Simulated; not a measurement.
# TiZn11F24, PBE +U: a self-consistent calculation at fixed positions

Program: an electronic-structure code (development build), plane waves with its own PAW datasets. The cell is a crystal's, with a point defect. It was generated, and needn't be a real material.

## Input

Lengths are in Å, energies in eV and positions fractional. Keys for the starting density, mixing and convergence are left out.

```yaml
crystal:
  lattice:
    - [4.68459735, 4.68459735, 0.0]
    - [-4.68459735, 4.68459735, 0.0]
    - [0.0, 0.0, 9.27550274]
  atoms:
    - { symbol: Ti, position: [0.0, 0.0, 0.0], spin: 1.0 }
    - { symbol: Zn, position: [0.0, 0.0, 0.333333333] }
    - { symbol: Zn, position: [0.0, 0.0, 0.666666667] }
    - { symbol: Zn, position: [0.5, 0.5, 0.0] }
    - { symbol: Zn, position: [0.5, 0.5, 0.333333333] }
    - { symbol: Zn, position: [0.5, 0.5, 0.666666667] }
    - { symbol: Zn, position: [0.5, 0.0, 0.166666667] }
    - { symbol: Zn, position: [0.5, 0.0, 0.5] }
    - { symbol: Zn, position: [0.5, 0.0, 0.833333333] }
    - { symbol: Zn, position: [0.0, 0.5, 0.166666667] }
    - { symbol: Zn, position: [0.0, 0.5, 0.5] }
    - { symbol: Zn, position: [0.0, 0.5, 0.833333333] }
    - { symbol: F, position: [0.304, 0.0, 0.0] }
    - { symbol: F, position: [0.304, 0.0, 0.333333333] }
    - { symbol: F, position: [0.304, 0.0, 0.666666667] }
    - { symbol: F, position: [0.804, 0.5, 0.0] }
    - { symbol: F, position: [0.804, 0.5, 0.333333333] }
    - { symbol: F, position: [0.804, 0.5, 0.666666667] }
    - { symbol: F, position: [0.696, 0.0, 0.0] }
    - { symbol: F, position: [0.696, 0.0, 0.333333333] }
    - { symbol: F, position: [0.696, 0.0, 0.666666667] }
    - { symbol: F, position: [0.196, 0.5, 0.0] }
    - { symbol: F, position: [0.196, 0.5, 0.333333333] }
    - { symbol: F, position: [0.196, 0.5, 0.666666667] }
    - { symbol: F, position: [0.5, 0.696, 0.166666667] }
    - { symbol: F, position: [0.5, 0.696, 0.5] }
    - { symbol: F, position: [0.5, 0.696, 0.833333333] }
    - { symbol: F, position: [0.0, 0.196, 0.166666667] }
    - { symbol: F, position: [0.0, 0.196, 0.5] }
    - { symbol: F, position: [0.0, 0.196, 0.833333333] }
    - { symbol: F, position: [0.5, 0.304, 0.166666667] }
    - { symbol: F, position: [0.5, 0.304, 0.5] }
    - { symbol: F, position: [0.5, 0.304, 0.833333333] }
    - { symbol: F, position: [0.0, 0.804, 0.166666667] }
    - { symbol: F, position: [0.0, 0.804, 0.5] }
    - { symbol: F, position: [0.0, 0.804, 0.833333333] }
kpoints:
  mp_grid: { grid: [3, 3, 2], shift: [0.5, 0.5, 0.0] }
magnetization:
  spin_polarized: true
scf:
  occupations: { method: fermi_dirac }
hamiltonian:
  pseudopotentials: { kind: paw }
  xc: pbe
  hubbard:
    projectors: all-electron-ortho-atomic
    sites: [{ species: Ti, l: d, u_eff: 5.87 }]
basis:
  ecutwfc: 420
total_charge: 1
```

## Result

- Free energy: -58431.5976 eV per cell, -1623.0999 eV per atom (its zero depends on the PAW datasets)
- Energy extrapolated to zero smearing: -58431.5976 eV per cell
- Valence electrons: 311
- k-points at the start of the run: 8
- Spin: collinear

Electrons near each atom are the smooth valence density's integral over a sphere (radii in Å: Ti 1.40, Zn 1.40, F 0.96). The spheres may overlap, only waves up to 11 Å⁻¹ are summed, and the values aren't ionic charges. The spin moments are the program's own, from other spheres that don't overlap.

| Atom | Electrons | Spin moment, μB |
|---|---|---|
| Ti 1 | 11.12 | 0.74 |
| Zn 2 | 11.65 | 0.00 |
| Zn 3 | 11.65 | 0.00 |
| Zn 4 | 11.65 | 0.00 |
| Zn 5 | 11.64 | 0.00 |
| Zn 6 | 11.64 | 0.00 |
| Zn 7 | 11.64 | 0.00 |
| Zn 8 | 11.65 | 0.00 |
| Zn 9 | 11.64 | 0.00 |
| Zn 10 | 11.64 | 0.00 |
| Zn 11 | 11.65 | 0.00 |
| Zn 12 | 11.64 | 0.00 |
| F 13 | 6.77 | -0.01 |
| F 14 | 6.74 | 0.00 |
| F 15 | 6.74 | 0.00 |
| F 16 | 6.74 | 0.00 |
| F 17 | 6.74 | 0.00 |
| F 18 | 6.74 | 0.00 |
| F 19 | 6.77 | -0.01 |
| F 20 | 6.74 | 0.00 |
| F 21 | 6.74 | 0.00 |
| F 22 | 6.74 | 0.00 |
| F 23 | 6.74 | 0.00 |
| F 24 | 6.74 | 0.00 |
| F 25 | 6.74 | 0.00 |
| F 26 | 6.74 | 0.00 |
| F 27 | 6.74 | 0.00 |
| F 28 | 6.76 | 0.00 |
| F 29 | 6.74 | 0.00 |
| F 30 | 6.76 | 0.00 |
| F 31 | 6.74 | 0.00 |
| F 32 | 6.74 | 0.00 |
| F 33 | 6.74 | 0.00 |
| F 34 | 6.76 | 0.00 |
| F 35 | 6.74 | 0.00 |
| F 36 | 6.76 | 0.00 |

Eigenvalues of the Hubbard occupation matrices (spin up; spin down):

- Ti 1 3d: 0.07 0.07 0.16 0.18 0.99; 0.05 0.06 0.07 0.15 0.16

Long-wave Fourier components of the smooth valence density, as its integral over the cell times exp(-iG·r), in electrons:

| h k l | d, Å | Re | Im |
|---|---|---|---|
| 0 0 1 | 9.275 | -0.54 | 0.00 |
| 0 1 0 | 6.625 | -0.72 | 0.00 |
| 1 0 0 | 6.625 | -0.65 | 0.00 |
| 0 1 1 | 5.391 | -0.84 | 0.00 |
| 0 1 -1 | 5.391 | -0.84 | 0.00 |
| 1 0 1 | 5.391 | -0.74 | 0.00 |
| 1 0 -1 | 5.391 | -0.74 | 0.00 |
| 1 1 0 | 4.685 | -0.83 | 0.00 |
| 1 -1 0 | 4.685 | -0.83 | 0.00 |
| 0 0 2 | 4.638 | -0.90 | 0.00 |
| 1 1 1 | 4.181 | -0.93 | 0.00 |
| 1 1 -1 | 4.181 | -0.93 | 0.00 |
| 1 -1 1 | 4.181 | -0.93 | 0.00 |
| 1 -1 -1 | 4.181 | -0.93 | 0.00 |

This state isn't known to be the ground state.
